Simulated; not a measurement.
# Li4O2F6, r2SCAN: a self-consistent calculation at fixed positions

Program: an electronic-structure code (development build), plane waves with its own PAW datasets. The cell is a known structure type with other elements put in, then strained and with its atoms displaced. It was generated, and needn't be a real material.

## Input

Lengths are in Å, energies in eV and positions fractional. Keys for the starting density, mixing and convergence are left out.

```yaml
crystal:
  lattice:
    - [-0.008396, 5.409223, 0.01126]
    - [4.716161, -2.711909, -0.060136]
    - [0.053949, -0.009687, -4.689142]
  atoms:
    - { symbol: Li, position: [0.531901, 0.351973, 0.986021] }
    - { symbol: Li, position: [0.489303, 0.65317, 0.502236] }
    - { symbol: Li, position: [0.231217, 0.676482, 0.00456] }
    - { symbol: Li, position: [0.808501, 0.328505, 0.500081] }
    - { symbol: O, position: [0.181299, 0.014751, 0.511929] }
    - { symbol: O, position: [0.857319, 0.015843, 0.014183] }
    - { symbol: F, position: [0.462391, 0.249705, 0.58391] }
    - { symbol: F, position: [0.584122, 0.734283, 0.134604] }
    - { symbol: F, position: [0.181588, 0.698922, 0.586346] }
    - { symbol: F, position: [0.877624, 0.320354, 0.086872] }
    - { symbol: F, position: [0.102517, 0.980411, 0.161968] }
    - { symbol: F, position: [0.939696, 0.999176, 0.641551] }
kpoints:
  mp_grid: { grid: [4, 4, 4], shift: [0.0, 0.0, 0.5] }
magnetization:
  spin_polarized: false
scf:
  occupations: { method: fermi_dirac }
  lower_state_search: "off"
hamiltonian:
  pseudopotentials: { kind: paw }
  xc: r2scan
basis:
  ecutwfc: 500
```

## Result

- Free energy: -6799.8313 eV per cell, -566.6526 eV per atom (its zero depends on the PAW datasets)
- Energy extrapolated to zero smearing: -6799.7674 eV per cell
- Valence electrons: 66
- k-points at the start of the run: 32
- Spin: not polarised

Electrons near each atom are the smooth valence density's integral over a sphere (radii in Å: Li 1.40, O 0.95, F 0.96). The spheres may overlap, only waves up to 11 Å⁻¹ are summed, and the values aren't ionic charges.

| Atom | Electrons |
|---|---|
| Li 1 | 2.94 |
| Li 2 | 3.60 |
| Li 3 | 3.32 |
| Li 4 | 3.52 |
| O 5 | 5.83 |
| O 6 | 5.56 |
| F 7 | 6.89 |
| F 8 | 6.80 |
| F 9 | 6.79 |
| F 10 | 6.76 |
| F 11 | 6.74 |
| F 12 | 6.84 |

Long-wave Fourier components of the smooth valence density, as its integral over the cell times exp(-iG·r), in electrons:

| h k l | d, Å | Re | Im |
|---|---|---|---|
| 0 1 0 | 4.711 | 12.8 | 0.28 |
| 1 -1 0 | 4.697 | 6.33 | -1.18 |
| 0 0 1 | 4.688 | -1.92 | -2.03 |
| 1 0 0 | 4.685 | 8.66 | -1.64 |
| 0 1 1 | 3.362 | 0.92 | 0.41 |
| 1 -1 -1 | 3.344 | -3.13 | 13.4 |
| 1 0 1 | 3.327 | 6.25 | 12.3 |
| 1 0 -1 | 3.301 | -1.03 | 12.3 |
| 1 -1 1 | 3.293 | 3.90 | 10.4 |
| 0 1 -1 | 3.285 | -3.69 | -0.02 |
| 1 -2 0 | 2.720 | 26.5 | -4.25 |
| 1 1 0 | 2.712 | 20.5 | -3.12 |
| 2 -1 0 | 2.705 | -14.8 | 4.06 |
| 1 -2 -1 | 2.375 | 8.25 | -3.44 |

This state isn't known to be the ground state.
